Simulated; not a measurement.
# Pd2Sn2Ca2, r2SCAN: a self-consistent calculation at fixed positions

Program: an electronic-structure code (development build), plane waves with its own PAW datasets. The cell is a known structure type with other elements put in, at an estimated volume. It was generated, and needn't be a real material.

## Input

Lengths are in Å, energies in eV and positions fractional. Keys for the starting density, mixing and convergence are left out.

```yaml
crystal:
  lattice:
    - [-2.204558, 3.475585, 3.806359]
    - [4.409117, 0.0, 0.0]
    - [2.204558, 3.475585, -3.806359]
  atoms:
    - { symbol: Pd, position: [0.89909, 0.68259, 0.53391] }
    - { symbol: Pd, position: [0.46609, 0.68259, 0.10091] }
    - { symbol: Sn, position: [0.3206, 0.013, 0.2946] }
    - { symbol: Sn, position: [0.7054, 0.013, 0.6794] }
    - { symbol: Ca, position: [0.3058, 0.3058, 0.6942] }
    - { symbol: Ca, position: [0.8876, 0.3876, 0.1124] }
kpoints:
  mp_grid: { grid: [4, 5, 4], shift: [0.0, 0.0, 0.0] }
magnetization:
  spin_polarized: false
scf:
  occupations: { method: tetrahedron }
  lower_state_search: "off"
hamiltonian:
  pseudopotentials: { kind: paw }
  xc: r2scan
basis:
  ecutwfc: 500
```

## Result

- Free energy: -29695.8958 eV per cell, -4949.3160 eV per atom (its zero depends on the PAW datasets)
- Valence electrons: 84
- k-points at the start of the run: 27
- Spin: not polarised

Electrons near each atom are the smooth valence density's integral over a sphere (radii in Å: Pd 1.40, Sn 1.40, Ca 1.40). The spheres may overlap, only waves up to 11 Å⁻¹ are summed, and the values aren't ionic charges.

| Atom | Electrons |
|---|---|
| Pd 1 | 17.56 |
| Pd 2 | 17.56 |
| Sn 3 | 12.69 |
| Sn 4 | 12.69 |
| Ca 5 | 8.63 |
| Ca 6 | 8.56 |

Long-wave Fourier components of the smooth valence density, as the integral over the cell of the density times exp(-iG·r), in electrons:

| h k l | d, Å | Re | Im |
|---|---|---|---|
| 0 0 1 | 5.133 | -7.41 | -4.22 |
| 1 0 0 | 5.133 | -7.41 | 4.22 |
| 1 -1 -1 | 3.815 | 0.85 | 12.7 |
| 0 1 0 | 3.815 | 0.85 | 12.7 |
| 1 0 -1 | 3.806 | -2.90 | -12.7 |
| 0 1 1 | 3.723 | -1.21 | 0.00 |
| 1 -1 0 | 3.723 | -1.21 | 0.00 |
| 1 0 1 | 3.476 | -25.0 | 0.00 |
| 0 1 -1 | 2.662 | -12.6 | -4.15 |
| 1 -1 -2 | 2.662 | -12.6 | -4.15 |
| 2 -1 -1 | 2.662 | -12.6 | -4.15 |
| 1 1 0 | 2.662 | -12.6 | -4.15 |
| 0 1 2 | 2.569 | -8.28 | 23.7 |
| 1 1 1 | 2.569 | -8.28 | -23.7 |

This state isn't known to be the ground state.
